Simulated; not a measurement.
# F6Rh2, a composed functional: a self-consistent calculation at fixed positions

Program: an electronic-structure code (development build), plane waves with its own PAW datasets. The cell matches entry 2310599 of the Crystallography Open Database, at 1.007 times its volume per atom.

## Input

Lengths are in Å, energies in eV and positions fractional. Keys for the starting density, mixing and convergence are left out.

```yaml
crystal:
  lattice:
    - [2.234007, -1.598215, -4.040427]
    - [0.0, 2.746822, -4.040427]
    - [3.108445, 1.598215, 4.040427]
  atoms:
    - { symbol: F, position: [0.917, 0.583, 0.75] }
    - { symbol: F, position: [0.25, 0.917, 0.75] }
    - { symbol: F, position: [0.583, 0.25, 0.75] }
    - { symbol: F, position: [0.083, 0.417, 0.25] }
    - { symbol: F, position: [0.75, 0.083, 0.25] }
    - { symbol: F, position: [0.417, 0.75, 0.25] }
    - { symbol: Rh, position: [0.0, 0.0, 0.0] }
    - { symbol: Rh, position: [0.5, 0.5, 0.5] }
kpoints:
  mp_grid: { grid: [5, 5, 4], shift: [0.5, 0.5, 0.0] }
magnetization:
  spin_polarized: false
scf:
  occupations: { method: fermi_dirac, width: 0.0215 }
  lower_state_search: "off"
hamiltonian:
  pseudopotentials: { kind: paw }
  xc: { exchange: { rpw86: 0.56, b88: 0.44 }, correlation: pbe }
basis:
  ecutwfc: 420
```

## Result

- Free energy: -17742.8271 eV per cell, -2217.8534 eV per atom (its zero depends on the PAW datasets)
- Energy extrapolated to zero smearing: -17742.8271 eV per cell
- Valence electrons: 76
- k-points at the start of the run: 33
- Spin: not polarised

Electrons near each atom are the smooth valence density's integral over a sphere (radii in Å: F 0.96, Rh 1.40). The spheres may overlap, only waves up to 11 Å⁻¹ are summed, and the values aren't ionic charges.

| Atom | Electrons |
|---|---|
| F 1 | 6.71 |
| F 2 | 6.71 |
| F 3 | 6.71 |
| F 4 | 6.71 |
| F 5 | 6.71 |
| F 6 | 6.71 |
| Rh 7 | 16.55 |
| Rh 8 | 16.55 |

Long-wave Fourier components of the smooth valence density, as its integral over the cell times exp(-iG·r), in electrons:

| h k l | d, Å | Re | Im |
|---|---|---|---|
| 1 1 0 | 3.593 | 23.7 | 0.00 |
| 0 1 -1 | 3.593 | 23.7 | 0.00 |
| 1 0 -1 | 3.593 | 23.7 | 0.00 |
| 1 0 1 | 2.652 | 18.9 | 0.00 |
| 0 1 1 | 2.652 | 18.9 | 0.00 |
| 1 1 -2 | 2.652 | 18.9 | 0.00 |
| 1 2 -1 | 2.443 | 3.16 | 0.00 |
| 2 1 -1 | 2.443 | 3.16 | 0.00 |
| 1 -1 0 | 2.443 | 3.16 | 0.00 |
| 0 0 2 | 2.268 | -10.8 | 0.00 |
| 1 2 0 | 2.151 | 22.1 | 0.00 |
| 1 2 -2 | 2.151 | -22.1 | 0.00 |
| 2 1 0 | 2.151 | -22.1 | 0.00 |
| 2 1 -2 | 2.151 | 22.1 | 0.00 |

This state isn't known to be the ground state.
